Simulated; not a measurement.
# LiF, BLYP: a self-consistent calculation at fixed positions

Program: an electronic-structure code (development build), plane waves with its own PAW datasets. The cell is a slab in vacuum. It was generated, and needn't be a real material.

## Input

Lengths are in Å, energies in eV and positions fractional. Keys for the starting density, mixing and convergence are left out.

```yaml
crystal:
  lattice:
    - [2.860592, 0.0, 0.0]
    - [0.047701, -2.726495, 0.0]
    - [0.0, 0.0, 17.04759938]
  atoms:
    - { symbol: Li, position: [0.25173, 0.740922, 0.49860393] }
    - { symbol: F, position: [0.765835, 0.220678, 0.50139607] }
kpoints:
  mp_grid: { grid: [6, 7, 1], shift: [0.0, 0.5, 0.0] }
magnetization:
  spin_polarized: false
scf:
  occupations: { method: cold, width: 0.0456 }
  lower_state_search: "off"
hamiltonian:
  pseudopotentials: { kind: paw }
  xc: blyp
efield:
  axis: 3
  dipole_correction: true
  amplitude: -0.182
basis:
  ecutwfc: 420
```

## Result

- Free energy: -1018.9459 eV per cell, -509.4729 eV per atom (its zero depends on the PAW datasets)
- Energy extrapolated to zero smearing: -1018.9459 eV per cell
- Valence electrons: 10
- k-points at the start of the run: 22
- Spin: not polarised

Electrons near each atom are the smooth valence density's integral over a sphere (radii in Å: Li 1.40, F 0.96). The spheres may overlap, only waves up to 11 Å⁻¹ are summed, and the values aren't ionic charges.

| Atom | Electrons |
|---|---|
| Li 1 | 3.33 |
| F 2 | 6.72 |

Long-wave Fourier components of the smooth valence density, as its integral over the cell times exp(-iG·r), in electrons:

| h k l | d, Å | Re | Im |
|---|---|---|---|
| 0 0 1 | 17.048 | -9.89 | 0.05 |
| 0 0 2 | 8.524 | 9.60 | -0.09 |
| 0 0 3 | 5.683 | -9.14 | 0.13 |
| 0 0 4 | 4.262 | 8.56 | -0.15 |
| 0 0 5 | 3.409 | -7.91 | 0.17 |
| 1 0 0 | 2.860 | 0.53 | 3.65 |
| 0 0 6 | 2.841 | 7.22 | -0.18 |
| 1 0 1 | 2.821 | -0.58 | -3.60 |
| 1 0 -1 | 2.821 | -0.46 | -3.61 |
| 0 1 0 | 2.727 | 0.88 | -3.45 |
| 1 0 2 | 2.712 | 0.63 | 3.47 |
| 1 0 -2 | 2.712 | 0.39 | 3.49 |
| 0 1 1 | 2.692 | -0.81 | 3.42 |
| 0 1 -1 | 2.692 | -0.93 | 3.40 |

This state isn't known to be the ground state.
